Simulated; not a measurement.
# DyAs, r2SCAN: a self-consistent calculation at fixed positions

Program: an electronic-structure code (development build), plane waves with its own PAW datasets. The cell is a known structure type with other elements put in, at an estimated volume. It was generated, and needn't be a real material.

## Input

Lengths are in Å, energies in eV and positions fractional. Keys for the starting density, mixing and convergence are left out.

```yaml
crystal:
  lattice:
    - [0.0, 2.921295, 2.921295]
    - [2.921295, 0.0, 2.921295]
    - [2.921295, 2.921295, 0.0]
  atoms:
    - { symbol: Dy, position: [0.0, 0.0, 0.0] }
    - { symbol: As, position: [0.5, 0.5, 0.5] }
kpoints:
  mp_grid: { grid: [5, 5, 5], shift: [0.0, 0.0, 0.0] }
magnetization:
  spin_polarized: false
scf:
  occupations: { method: fermi_dirac }
  lower_state_search: standard
hamiltonian:
  pseudopotentials: { kind: paw }
  xc: r2scan
basis:
  ecutwfc: 500
```

## Result

- Free energy: -15481.2816 eV per cell, -7740.6408 eV per atom (its zero depends on the PAW datasets)
- Energy extrapolated to zero smearing: -15481.1471 eV per cell
- Valence electrons: 35
- k-points at the start of the run: 63 (the crystal's symmetry wasn't imposed)
- Spin: not polarised

Electrons near each atom are the smooth valence density's integral over a sphere (radii in Å: Dy 1.40, As 1.40). The spheres may overlap, only waves up to 11 Å⁻¹ are summed, and the values aren't ionic charges.

| Atom | Electrons |
|---|---|
| Dy 1 | 17.80 |
| As 2 | 14.28 |

Long-wave Fourier components of the smooth valence density, as its integral over the cell times exp(-iG·r), in electrons:

| h k l | d, Å | Re | Im |
|---|---|---|---|
| 0 0 1 | 3.373 | 2.66 | 0.00 |
| 0 1 0 | 3.373 | 2.66 | 0.00 |
| 1 0 0 | 3.373 | 2.66 | 0.00 |
| 1 1 1 | 3.373 | 2.66 | 0.00 |
| 0 1 1 | 2.921 | 22.3 | 0.00 |
| 1 0 1 | 2.921 | 22.3 | 0.00 |
| 1 1 0 | 2.921 | 22.3 | 0.00 |
| 0 1 -1 | 2.066 | 16.3 | 0.00 |
| 1 0 -1 | 2.066 | 16.3 | 0.00 |
| 1 1 2 | 2.066 | 16.3 | 0.00 |
| 1 -1 0 | 2.066 | 16.3 | 0.00 |
| 1 2 1 | 2.066 | 16.3 | 0.00 |
| 2 1 1 | 2.066 | 16.3 | 0.00 |
| 0 1 2 | 1.762 | 1.12 | 0.00 |

This state isn't known to be the ground state.
